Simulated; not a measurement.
# Zn, PBEsol: a self-consistent calculation at fixed positions

Program: an electronic-structure code (development build), plane waves with its own PAW datasets. The cell is a known structure type with other elements put in, at an estimated volume. It was generated, and needn't be a real material.

## Input

Lengths are in Å, energies in eV and positions fractional. Keys for the starting density, mixing and convergence are left out.

```yaml
crystal:
  lattice:
    - [-1.524418, 1.524418, 1.524418]
    - [1.524418, -1.524418, 1.524418]
    - [1.524418, 1.524418, -1.524418]
  atoms:
    - { symbol: Zn, position: [0.0, 0.0, 0.0] }
kpoints:
  mp_grid: { grid: [8, 8, 8], shift: [0.5, 0.5, 0.5] }
magnetization:
  spin_polarized: false
scf:
  occupations: { method: fermi_dirac, width: 0.0738 }
  lower_state_search: "off"
hamiltonian:
  pseudopotentials: { kind: paw }
  xc: pbesol
basis:
  ecutwfc: 420
```

## Result

- Free energy: -3280.8151 eV per cell, -3280.8151 eV per atom (its zero depends on the PAW datasets)
- Energy extrapolated to zero smearing: -3280.8125 eV per cell
- Valence electrons: 12
- k-points at the start of the run: 26
- Spin: not polarised

Electrons near each atom are the smooth valence density's integral over a sphere (radii in Å: Zn 1.40). The spheres may overlap, only waves up to 11 Å⁻¹ are summed, and the values aren't ionic charges.

| Atom | Electrons |
|---|---|
| Zn 1 | 11.42 |

Long-wave Fourier components of the smooth valence density, as its integral over the cell times exp(-iG·r), in electrons:

| h k l | d, Å | Re | Im |
|---|---|---|---|
| 0 0 1 | 2.156 | 6.73 | 0.00 |
| 0 1 0 | 2.156 | 6.73 | 0.00 |
| 0 1 -1 | 2.156 | 6.73 | 0.00 |
| 1 0 0 | 2.156 | 6.73 | 0.00 |
| 1 0 -1 | 2.156 | 6.73 | 0.00 |
| 1 -1 0 | 2.156 | 6.73 | 0.00 |
| 1 1 -1 | 1.524 | 4.92 | 0.00 |
| 1 -1 1 | 1.524 | 4.92 | 0.00 |
| 1 -1 -1 | 1.524 | 4.92 | 0.00 |
| 0 1 1 | 1.245 | 3.83 | 0.00 |
| 0 1 -2 | 1.245 | 3.83 | 0.00 |
| 0 2 -1 | 1.245 | 3.83 | 0.00 |
| 1 0 1 | 1.245 | 3.83 | 0.00 |
| 1 0 -2 | 1.245 | 3.83 | 0.00 |

This state isn't known to be the ground state.
